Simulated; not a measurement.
# GaTiFe2, a composed functional: a self-consistent calculation at fixed positions

Program: an electronic-structure code (development build), plane waves with its own PAW datasets. The cell matches entry 1524873 of the Crystallography Open Database, at 1.013 times its volume per atom.

## Input

Lengths are in Å, energies in eV and positions fractional. Keys for the starting density, mixing and convergence are left out.

```yaml
crystal:
  lattice:
    - [0.0, 2.939781, 2.939781]
    - [2.939781, 0.0, 2.939781]
    - [2.939781, 2.939781, 0.0]
  atoms:
    - { symbol: Ga, position: [0.0, 0.0, 0.0] }
    - { symbol: Ti, position: [0.5, 0.5, 0.5] }
    - { symbol: Fe, position: [0.25, 0.25, 0.25] }
    - { symbol: Fe, position: [0.75, 0.75, 0.75] }
kpoints:
  mp_grid: { grid: [5, 5, 5], shift: [0.0, 0.0, 0.0] }
magnetization:
  spin_polarized: false
scf:
  occupations: { method: fermi_dirac }
  lower_state_search: "off"
hamiltonian:
  pseudopotentials: { kind: paw }
  xc: { exchange: r2scan, correlation: pbe }
basis:
  ecutwfc: 500
```

## Result

- Free energy: -15264.9636 eV per cell, -3816.2409 eV per atom (its zero depends on the PAW datasets)
- Energy extrapolated to zero smearing: -15264.8934 eV per cell
- Valence electrons: 57
- k-points at the start of the run: 10
- Spin: not polarised

Electrons near each atom are the smooth valence density's integral over a sphere (radii in Å: Ga 1.40, Ti 1.40, Fe 1.40). The spheres may overlap, only waves up to 11 Å⁻¹ are summed, and the values aren't ionic charges.

| Atom | Electrons |
|---|---|
| Ga 1 | 12.53 |
| Ti 2 | 11.29 |
| Fe 3 | 16.06 |
| Fe 4 | 16.06 |

Long-wave Fourier components of the smooth valence density, as the integral over the cell of the density times exp(-iG·r), in electrons:

| h k l | d, Å | Re | Im |
|---|---|---|---|
| 0 0 1 | 3.395 | 1.72 | 0.00 |
| 0 1 0 | 3.395 | 1.72 | 0.00 |
| 1 0 0 | 3.395 | 1.72 | 0.00 |
| 1 1 1 | 3.395 | 1.72 | 0.00 |
| 0 1 1 | 2.940 | -6.53 | 0.00 |
| 1 0 1 | 2.940 | -6.53 | 0.00 |
| 1 1 0 | 2.940 | -6.53 | 0.00 |
| 1 2 1 | 2.079 | 29.5 | 0.00 |
| 2 1 1 | 2.079 | 29.5 | 0.00 |
| 0 1 -1 | 2.079 | 29.5 | 0.00 |
| 1 0 -1 | 2.079 | 29.5 | 0.00 |
| 1 1 2 | 2.079 | 29.5 | 0.00 |
| 1 -1 0 | 2.079 | 29.5 | 0.00 |
| 0 1 2 | 1.773 | 2.26 | 0.00 |

This state isn't known to be the ground state. Spin polarisation was switched off, and a magnetic state may lie much lower.
